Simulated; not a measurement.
# I2Cs2Cl4, r2SCAN: a self-consistent calculation at fixed positions

Program: an electronic-structure code (development build), plane waves with its own PAW datasets. The cell is strained, with displaced atoms. It was generated, and needn't be a real material.

## Input

Lengths are in Å, energies in eV and positions fractional. Keys for the starting density, mixing and convergence are left out.

```yaml
crystal:
  lattice:
    - [3.819855, -1.077821, -5.100174]
    - [2.080176, 5.216705, -0.087453]
    - [5.591723, -3.761113, 5.143332]
  atoms:
    - { symbol: I, position: [0.997954, 0.008461, 0.500018] }
    - { symbol: I, position: [0.533095, 0.468576, 0.982457] }
    - { symbol: Cs, position: [0.995253, 0.022755, 0.990028] }
    - { symbol: Cs, position: [0.520486, 0.499653, 0.461892] }
    - { symbol: Cl, position: [0.046143, 0.565853, 0.240257] }
    - { symbol: Cl, position: [0.489748, 0.081571, 0.802136] }
    - { symbol: Cl, position: [0.037925, 0.392099, 0.711073] }
    - { symbol: Cl, position: [0.45083, 0.957062, 0.210827] }
kpoints:
  mp_grid: { grid: [3, 3, 2], shift: [0.5, 0.5, 0.5] }
magnetization:
  spin_polarized: false
scf:
  occupations: { method: fermi_dirac }
  lower_state_search: "off"
hamiltonian:
  pseudopotentials: { kind: paw }
  xc: r2scan
total_charge: 2
basis:
  ecutwfc: 500
```

## Result

- Free energy: -30775.7950 eV per cell, -3846.9744 eV per atom (its zero depends on the PAW datasets)
- Energy extrapolated to zero smearing: -30775.6328 eV per cell
- Valence electrons: 78
- k-points at the start of the run: 9
- Spin: not polarised

Electrons near each atom are the smooth valence density's integral over a sphere (radii in Å: I 1.40, Cs 1.40, Cl 1.28). The spheres may overlap, only waves up to 11 Å⁻¹ are summed, and the values aren't ionic charges.

| Atom | Electrons |
|---|---|
| I 1 | 14.69 |
| I 2 | 14.72 |
| Cs 3 | 6.65 |
| Cs 4 | 6.64 |
| Cl 5 | 5.97 |
| Cl 6 | 6.04 |
| Cl 7 | 6.00 |
| Cl 8 | 5.98 |

Long-wave Fourier components of the smooth valence density, as its integral over the cell times exp(-iG·r), in electrons:

| h k l | d, Å | Re | Im |
|---|---|---|---|
| 0 0 1 | 8.343 | 2.57 | -0.09 |
| 1 0 0 | 6.444 | 0.29 | -1.09 |
| 0 1 0 | 5.512 | 1.02 | -6.95 |
| 1 0 -1 | 5.103 | -17.6 | 1.63 |
| 1 0 1 | 5.096 | -21.2 | 1.88 |
| 0 1 -1 | 5.026 | -21.6 | -2.78 |
| 1 1 0 | 4.353 | 18.5 | -1.33 |
| 0 1 1 | 4.266 | -2.93 | -1.71 |
| 0 0 2 | 4.172 | 16.5 | 3.33 |
| 1 1 -1 | 4.103 | -1.93 | 1.21 |
| 1 -1 0 | 4.042 | 16.4 | -3.43 |
| 1 -1 1 | 3.836 | -4.38 | -2.64 |
| 1 1 1 | 3.654 | -0.91 | 0.97 |
| 0 1 -2 | 3.651 | -0.24 | -0.60 |

This state isn't known to be the ground state.
